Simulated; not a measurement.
# Ca2Hg4, a composed functional: a self-consistent calculation at fixed positions

Program: an electronic-structure code (development build), plane waves with its own PAW datasets. The cell is a known structure type with other elements put in, at an estimated volume. It was generated, and needn't be a real material.

## Input

Lengths are in Å, energies in eV and positions fractional. Keys for the starting density, mixing and convergence are left out.

```yaml
crystal:
  lattice:
    - [6.180251, 0.0, 0.0]
    - [0.0, 6.368431, 0.0]
    - [0.0, 0.0, 4.159784]
  atoms:
    - { symbol: Ca, position: [0.0, 0.0, 0.0] }
    - { symbol: Ca, position: [0.5, 0.5, 0.5] }
    - { symbol: Hg, position: [0.275, 0.325, 0.0] }
    - { symbol: Hg, position: [0.725, 0.675, 0.0] }
    - { symbol: Hg, position: [0.775, 0.175, 0.5] }
    - { symbol: Hg, position: [0.225, 0.825, 0.5] }
kpoints:
  mp_grid: { grid: [2, 2, 3], shift: [0, 0, 0] }
magnetization:
  spin_polarized: false
scf:
  occupations: { method: gaussian, width: 0.1614 }
hamiltonian:
  pseudopotentials: { kind: paw }
  xc: { exchange: pbe, correlation: pbe, exx: { coeff: 0.351 } }
basis:
  ecutwfc: 420
```

## Result

The hybrid ran on the mesh above. Its free energy and density were then corrected to a 3×3×4 mesh, by adding the change that a PBE run showed between the two meshes.

- Free energy: -58889.6419 eV per cell, -9814.9403 eV per atom (its zero depends on the PAW datasets)
- Valence electrons: 100
- k-points at the start of the run: 8
- Spin: not polarised

Electrons near each atom are the smooth valence density's integral over a sphere (radii in Å: Ca 1.40, Hg 1.40). The spheres may overlap, only waves up to 11 Å⁻¹ are summed, and the values aren't ionic charges.

| Atom | Electrons |
|---|---|
| Ca 1 | 8.77 |
| Ca 2 | 8.77 |
| Hg 3 | 18.68 |
| Hg 4 | 18.68 |
| Hg 5 | 18.68 |
| Hg 6 | 18.68 |

Long-wave Fourier components of the smooth valence density, as its integral over the cell times exp(-iG·r), in electrons:

| h k l | d, Å | Re | Im |
|---|---|---|---|
| 1 1 0 | 4.435 | 19.0 | 0.00 |
| 1 -1 0 | 4.435 | 19.0 | 0.00 |
| 0 1 1 | 3.483 | -13.0 | 0.00 |
| 0 1 -1 | 3.483 | -13.0 | 0.00 |
| 1 0 1 | 3.451 | 3.58 | 0.00 |
| 1 0 -1 | 3.451 | 3.58 | 0.00 |
| 0 2 0 | 3.184 | -19.1 | 0.00 |
| 2 0 0 | 3.090 | -37.1 | 0.00 |
| 1 1 1 | 3.034 | -44.4 | 0.00 |
| 1 1 -1 | 3.034 | -44.4 | 0.00 |
| 1 -1 1 | 3.034 | 44.4 | 0.00 |
| 1 -1 -1 | 3.034 | 44.4 | 0.00 |
| 1 2 0 | 2.831 | 37.8 | 0.00 |
| 1 -2 0 | 2.831 | -37.8 | 0.00 |

This state isn't known to be the ground state.
